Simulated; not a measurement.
# Cr2F11Sr2Cs, a composed functional: a self-consistent calculation at fixed positions

Program: an electronic-structure code (development build), plane waves with its own PAW datasets. The cell is a known structure type with other elements put in, at an estimated volume. It was generated, and needn't be a real material.

## Input

Lengths are in Å, energies in eV and positions fractional. Keys for the starting density, mixing and convergence are left out.

```yaml
crystal:
  lattice:
    - [0.0, 5.915968, 0.0]
    - [5.915968, 0.0, 0.0]
    - [2.957984, 2.957984, -7.375397]
  atoms:
    - { symbol: Cr, position: [0.6258, 0.6258, 0.7484] }
    - { symbol: Cr, position: [0.3742, 0.3742, 0.2516] }
    - { symbol: F, position: [0.5865, 0.5865, 0.269] }
    - { symbol: F, position: [0.5865, 0.1445, 0.269] }
    - { symbol: F, position: [0.1445, 0.1445, 0.269] }
    - { symbol: F, position: [0.1445, 0.5865, 0.269] }
    - { symbol: F, position: [0.4135, 0.8555, 0.731] }
    - { symbol: F, position: [0.4135, 0.4135, 0.731] }
    - { symbol: F, position: [0.8555, 0.4135, 0.731] }
    - { symbol: F, position: [0.8555, 0.8555, 0.731] }
    - { symbol: F, position: [0.2485, 0.2485, 0.503] }
    - { symbol: F, position: [0.7515, 0.7515, 0.497] }
    - { symbol: F, position: [0.5, 0.5, 0.0] }
    - { symbol: Sr, position: [0.75, 0.25, 0.5] }
    - { symbol: Sr, position: [0.25, 0.75, 0.5] }
    - { symbol: Cs, position: [0.0, 0.0, 0.0] }
kpoints:
  mp_grid: { grid: [4, 4, 3], shift: [0.0, 0.0, 0.5] }
magnetization:
  spin_polarized: false
scf:
  occupations: { method: methfessel_paxton, width: 0.0149 }
  lower_state_search: "off"
hamiltonian:
  pseudopotentials: { kind: paw }
  xc:
    exchange: { pbe: { weight: 1.0, kappa: 0.86, mu: 0.2606 } }
    correlation: pbesol
basis:
  ecutwfc: 420
```

## Result

- Free energy: -28635.6895 eV per cell, -1789.7306 eV per atom (its zero depends on the PAW datasets)
- Energy extrapolated to zero smearing: -28635.6894 eV per cell
- Valence electrons: 134
- k-points at the start of the run: 17
- Spin: not polarised

Electrons near each atom are the smooth valence density's integral over a sphere (radii in Å: Cr 1.40, F 0.96, Sr 1.40, Cs 1.40). The spheres may overlap, only waves up to 11 Å⁻¹ are summed, and the values aren't ionic charges.

| Atom | Electrons |
|---|---|
| Cr 1 | 15.09 |
| Cr 2 | 15.09 |
| F 3 | 6.75 |
| F 4 | 6.75 |
| F 5 | 6.75 |
| F 6 | 6.75 |
| F 7 | 6.75 |
| F 8 | 6.75 |
| F 9 | 6.75 |
| F 10 | 6.75 |
| F 11 | 6.74 |
| F 12 | 6.74 |
| F 13 | 6.77 |
| Sr 14 | 7.91 |
| Sr 15 | 7.91 |
| Cs 16 | 6.69 |

Long-wave Fourier components of the smooth valence density, as its integral over the cell times exp(-iG·r), in electrons:

| h k l | d, Å | Re | Im |
|---|---|---|---|
| 0 0 1 | 7.375 | -22.9 | 0.00 |
| 0 1 0 | 5.491 | -23.3 | 0.00 |
| 0 1 1 | 5.491 | -23.3 | 0.00 |
| 1 0 0 | 5.491 | -23.3 | 0.00 |
| 1 0 1 | 5.491 | -23.3 | 0.00 |
| 1 1 1 | 4.183 | 34.7 | 0.00 |
| 1 -1 0 | 4.183 | 34.7 | 0.00 |
| 0 1 2 | 3.781 | 20.3 | 0.00 |
| 0 1 -1 | 3.781 | 20.3 | 0.00 |
| 1 0 2 | 3.781 | 20.3 | 0.00 |
| 1 0 -1 | 3.781 | 20.3 | 0.00 |
| 0 0 2 | 3.688 | -34.0 | 0.00 |
| 1 1 0 | 3.639 | 8.97 | 0.00 |
| 1 1 2 | 3.639 | 8.97 | 0.00 |

This state isn't known to be the ground state.
